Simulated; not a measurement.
# NS2Cl6Sb, a composed functional: a self-consistent calculation at fixed positions

Program: an electronic-structure code (development build), plane waves with its own PAW datasets. The cell is strained, with displaced atoms. It was generated, and needn't be a real material.

## Input

Lengths are in Å, energies in eV and positions fractional. Keys for the starting density, mixing and convergence are left out.

```yaml
crystal:
  lattice:
    - [0.034094, 0.035203, 7.513776]
    - [4.626745, -3.868423, 3.759452]
    - [4.786257, 4.094143, -3.714609]
  atoms:
    - { symbol: "N", position: [0.003903, 0.508328, 0.506445] }
    - { symbol: S, position: [0.179901, 0.337411, 0.671843] }
    - { symbol: S, position: [0.840373, 0.681712, 0.325001] }
    - { symbol: Cl, position: [0.28571, 0.696804, 0.292274] }
    - { symbol: Cl, position: [0.682538, 0.305417, 0.689779] }
    - { symbol: Sb, position: [0.023643, 0.984795, 0.999436] }
    - { symbol: Cl, position: [0.257885, 0.182086, 0.207166] }
    - { symbol: Cl, position: [0.242577, 0.828075, 0.824442] }
    - { symbol: Cl, position: [0.771437, 0.179021, 0.186718] }
    - { symbol: Cl, position: [0.767443, 0.805866, 0.819025] }
kpoints:
  mp_grid: { grid: [2, 2, 2], shift: [0, 0, 0] }
magnetization:
  spin_polarized: false
scf:
  occupations: { method: cold, width: 0.0495 }
hamiltonian:
  pseudopotentials: { kind: paw }
  xc:
    exchange: pbe
    correlation: pbe
    exx: { coeff: 0.299, omega: 0.111 }
basis:
  ecutwfc: 420
```

## Result

The hybrid ran on the mesh above. Its free energy and density were then corrected to a 4×3×3 mesh, by adding the change that a PBE run showed between the two meshes.

- Free energy: -15161.5787 eV per cell, -1516.1579 eV per atom (its zero depends on the PAW datasets)
- Valence electrons: 74
- k-points at the start of the run: 8
- Spin: not polarised

Electrons near each atom are the smooth valence density's integral over a sphere (radii in Å: N 1.02, S 1.32, Cl 1.28, Sb 1.40). The spheres may overlap, only waves up to 11 Å⁻¹ are summed, and the values aren't ionic charges.

| Atom | Electrons |
|---|---|
| N 1 | 5.85 |
| S 2 | 6.40 |
| S 3 | 6.12 |
| Cl 4 | 6.23 |
| Cl 5 | 6.15 |
| Sb 6 | 12.94 |
| Cl 7 | 6.14 |
| Cl 8 | 6.23 |
| Cl 9 | 6.16 |
| Cl 10 | 6.16 |

Long-wave Fourier components of the smooth valence density, as its integral over the cell times exp(-iG·r), in electrons:

| h k l | d, Å | Re | Im |
|---|---|---|---|
| 0 0 1 | 6.239 | 9.16 | -0.65 |
| 0 1 0 | 5.950 | 9.50 | 1.68 |
| 1 1 0 | 5.896 | 10.6 | 1.66 |
| 1 0 -1 | 5.845 | 11.4 | -0.62 |
| 1 0 0 | 5.499 | 18.5 | -2.42 |
| 1 1 -1 | 5.448 | 18.0 | -1.46 |
| 0 1 1 | 4.702 | 19.5 | 1.51 |
| 0 1 -1 | 3.995 | 21.5 | 2.93 |
| 2 1 -1 | 3.757 | 11.0 | -1.35 |
| 1 1 1 | 3.646 | 14.3 | -1.52 |
| 1 0 -2 | 3.607 | 11.8 | -1.32 |
| 1 2 0 | 3.514 | 13.3 | -1.40 |
| 1 -1 -1 | 3.506 | 11.6 | -2.64 |
| 1 0 1 | 3.366 | 2.52 | -1.76 |

This state isn't known to be the ground state.
